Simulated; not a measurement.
# GdBi2V2, r2SCAN: a self-consistent calculation at fixed positions

Program: an electronic-structure code (development build), plane waves with its own PAW datasets. The cell is a known structure type with other elements put in, at an estimated volume. It was generated, and needn't be a real material.

## Input

Lengths are in Å, energies in eV and positions fractional. Keys for the starting density, mixing and convergence are left out.

```yaml
crystal:
  lattice:
    - [4.72362009, 0.0, 0.0]
    - [-2.36181005, 4.09077773, 0.0]
    - [0.0, 0.0, 7.75770149]
  atoms:
    - { symbol: Gd, position: [0.0, 0.0, 0.0] }
    - { symbol: Bi, position: [0.6667, 0.3333, 0.24992] }
    - { symbol: Bi, position: [0.3333, 0.6667, 0.75008] }
    - { symbol: V, position: [0.6667, 0.3333, 0.6276] }
    - { symbol: V, position: [0.3333, 0.6667, 0.3724] }
kpoints:
  mp_grid: { grid: [5, 5, 3], shift: [0.0, 0.0, 0.0] }
magnetization:
  spin_polarized: true
scf:
  occupations: { method: fermi_dirac, width: 0.03 }
hamiltonian:
  pseudopotentials: { kind: paw }
  xc: r2scan
basis:
  ecutwfc: 500
```

## Result

- Free energy: -40002.7515 eV per cell, -8000.5503 eV per atom (its zero depends on the PAW datasets)
- Energy extrapolated to zero smearing: -40002.7471 eV per cell
- Valence electrons: 74
- k-points at the start of the run: 24
- Spin: collinear
- Total spin moment of the cell: about 14.0 μB

Electrons near each atom are the smooth valence density's integral over a sphere (radii in Å: Gd 1.40, Bi 1.40, V 1.40). The spheres may overlap, only waves up to 11 Å⁻¹ are summed, and the values aren't ionic charges. The spin moments are the program's own, from other spheres that don't overlap.

| Atom | Electrons | Spin moment, μB |
|---|---|---|
| Gd 1 | 15.53 | 7.25 |
| Bi 2 | 13.05 | -0.15 |
| Bi 3 | 13.05 | -0.15 |
| V 4 | 11.79 | 2.92 |
| V 5 | 11.79 | 2.92 |

Long-wave Fourier components of the smooth valence density, as its integral over the cell times exp(-iG·r), in electrons:

| h k l | d, Å | Re | Im |
|---|---|---|---|
| 0 0 1 | 7.758 | -0.55 | 0.00 |
| 0 1 0 | 4.091 | -7.59 | 0.00 |
| 1 0 0 | 4.091 | -7.59 | 0.00 |
| 1 -1 0 | 4.091 | -7.61 | 0.00 |
| 0 0 2 | 3.879 | -8.31 | 0.00 |
| 0 1 1 | 3.619 | 13.6 | 0.00 |
| 0 1 -1 | 3.619 | 23.1 | 0.00 |
| 1 0 1 | 3.619 | 23.1 | 0.00 |
| 1 0 -1 | 3.619 | 13.6 | 0.00 |
| 1 -1 1 | 3.619 | 13.6 | 0.00 |
| 1 -1 -1 | 3.619 | 23.1 | 0.00 |
| 0 1 2 | 2.815 | 3.55 | 0.00 |
| 0 1 -2 | 2.815 | 31.2 | 0.00 |
| 1 0 2 | 2.815 | 31.2 | 0.00 |

This state isn't known to be the ground state.
